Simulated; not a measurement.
# PdIrCl6Cs2, r2SCAN with spin-orbit coupling: a self-consistent calculation at fixed positions

Program: an electronic-structure code (development build), plane waves with its own PAW datasets. The cell is a known structure type with other elements put in, at an estimated volume. It was generated, and needn't be a real material.

## Input

Lengths are in Å, energies in eV and positions fractional. Keys for the starting density, mixing and convergence are left out.

```yaml
crystal:
  lattice:
    - [0.0, 7.296147, 0.0]
    - [7.296147, 0.0, 0.0]
    - [3.648074, 3.648074, -5.337615]
  atoms:
    - { symbol: Pd, position: [0.0, 0.0, 0.0] }
    - { symbol: Ir, position: [0.5, 0.5, 0.0] }
    - { symbol: Cl, position: [0.288, 0.288, 0.424] }
    - { symbol: Cl, position: [0.712, 0.712, 0.576] }
    - { symbol: Cs, position: [0.75, 0.25, 0.5] }
    - { symbol: Cs, position: [0.25, 0.75, 0.5] }
    - { symbol: Cl, position: [0.218, 0.218, 0.0] }
    - { symbol: Cl, position: [0.218, 0.782, 0.0] }
    - { symbol: Cl, position: [0.782, 0.782, 0.0] }
    - { symbol: Cl, position: [0.782, 0.218, 0.0] }
kpoints:
  mp_grid: { grid: [3, 3, 4], shift: [0.0, 0.0, 0.0] }
magnetization:
  noncollinear: true
  spin_orbit: true
scf:
  occupations: { method: fermi_dirac, width: 0.0494 }
hamiltonian:
  pseudopotentials: { kind: paw_fr }
  xc: r2scan
basis:
  ecutwfc: 500
```

## Result

- Free energy: -36758.0528 eV per cell, -3675.8053 eV per atom (its zero depends on the PAW datasets)
- Energy extrapolated to zero smearing: -36758.0186 eV per cell
- Valence electrons: 95
- k-points at the start of the run: 14
- Spin: spinor wavefunctions, with every site's spin moment under 0.01 μB

Electrons near each atom are the smooth valence density's integral over a sphere (radii in Å: Pd 1.40, Ir 1.40, Cl 1.28, Cs 1.40). The spheres may overlap, only waves up to 11 Å⁻¹ are summed, and the values aren't ionic charges.

| Atom | Electrons |
|---|---|
| Pd 1 | 17.59 |
| Ir 2 | 15.62 |
| Cl 3 | 6.30 |
| Cl 4 | 6.30 |
| Cs 5 | 6.68 |
| Cs 6 | 6.68 |
| Cl 7 | 6.28 |
| Cl 8 | 6.28 |
| Cl 9 | 6.28 |
| Cl 10 | 6.28 |

Long-wave Fourier components of the smooth valence density, as its integral over the cell times exp(-iG·r), in electrons:

| h k l | d, Å | Re | Im |
|---|---|---|---|
| 0 1 0 | 6.024 | 3.27 | 0.00 |
| 0 1 1 | 6.024 | 3.27 | 0.00 |
| 1 0 0 | 6.024 | 3.27 | 0.00 |
| 1 0 1 | 6.024 | 3.27 | 0.00 |
| 0 0 1 | 5.338 | 29.9 | 0.00 |
| 1 1 1 | 5.159 | 29.2 | 0.00 |
| 1 -1 0 | 5.159 | 29.2 | 0.00 |
| 1 1 0 | 3.710 | 26.1 | 0.00 |
| 1 1 2 | 3.710 | 26.1 | 0.00 |
| 1 -1 1 | 3.710 | 26.1 | 0.00 |
| 1 -1 -1 | 3.710 | 26.1 | 0.00 |
| 0 2 1 | 3.648 | 25.5 | 0.00 |
| 2 0 1 | 3.648 | 25.5 | 0.00 |
| 0 1 -1 | 3.198 | 9.76 | 0.00 |

A later search on this cell and these settings reached a lower state, so the state above isn't the ground state.
